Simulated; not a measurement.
# ReO2CN, a composed functional: a self-consistent calculation at fixed positions

Program: an electronic-structure code (development build), plane waves with its own PAW datasets. The system is an isolated atom, molecule or cluster in a periodic box.

## Input

Lengths are in Å, energies in eV and positions fractional. Keys for the starting density, mixing and convergence are left out.

```yaml
crystal:
  lattice:
    - [13.070188, 0.0, 0.0]
    - [0.0, 13.070188, 0.0]
    - [0.0, 0.0, 13.070188]
  atoms:
    - { symbol: Re, position: [0.5, 0.5, 0.5], spin: 2 }
    - { symbol: O, position: [0.633153536, 0.5, 0.554701711] }
    - { symbol: O, position: [0.433423232, 0.615314345, 0.554701711] }
    - { symbol: C, position: [0.42230537, 0.365428953, 0.563836521] }
    - { symbol: "N", position: [0.381258357, 0.294333442, 0.597562126] }
kpoints:
  mp_grid: { grid: [1, 1, 1], shift: [0, 0, 0] }
magnetization:
  spin_polarized: true
scf:
  occupations: { method: fermi_dirac, width: 0.087 }
hamiltonian:
  pseudopotentials: { kind: paw }
  xc:
    exchange: hjs_pbesol
    correlation: pbesol
    exx: { coeff: 0.285, omega: 0.265 }
basis:
  ecutwfc: 420
```

## Result

- Free energy: -12521.7312 eV per cell, -2504.3462 eV per atom (its zero depends on the PAW datasets)
- Energy extrapolated to zero smearing: -12521.7312 eV per cell
- Valence electrons: 36
- k-points at the start of the run: 1
- Spin: collinear
- Total spin moment of the cell: about 2.0 μB

Electrons near each atom are the smooth valence density's integral over a sphere (radii in Å: Re 1.40, O 0.95, C 1.06, N 1.02). The spheres may overlap, only waves up to 11 Å⁻¹ are summed, and the values aren't ionic charges. The spin moments are the program's own, from other spheres that don't overlap.

| Atom | Electrons | Spin moment, μB |
|---|---|---|
| Re 1 | 13.56 | 0.82 |
| O 2 | 5.47 | -0.03 |
| O 3 | 5.47 | -0.03 |
| C 4 | 4.60 | -0.02 |
| N 5 | 5.20 | 0.04 |

Long-wave Fourier components of the smooth valence density, as its integral over the cell times exp(-iG·r), in electrons:

| h k l | d, Å | Re | Im |
|---|---|---|---|
| 0 0 1 | 13.070 | -33.0 | 8.64 |
| 0 1 0 | 13.070 | -28.4 | -3.72 |
| 1 0 0 | 13.070 | -30.6 | -3.22 |
| 0 1 1 | 9.242 | 29.1 | -2.61 |
| 0 1 -1 | 9.242 | 24.1 | 8.07 |
| 1 0 1 | 9.242 | 30.2 | -4.18 |
| 1 0 -1 | 9.242 | 26.3 | 9.12 |
| 1 1 0 | 9.242 | 21.7 | 1.76 |
| 1 -1 0 | 9.242 | 27.5 | -2.89 |
| 1 1 1 | 7.546 | -22.6 | 1.37 |
| 1 1 -1 | 7.546 | -19.1 | -3.29 |
| 1 -1 1 | 7.546 | -23.8 | 8.22 |
| 1 -1 -1 | 7.546 | -27.0 | -3.61 |
| 0 0 2 | 6.535 | 25.4 | -14.4 |

This state isn't known to be the ground state.
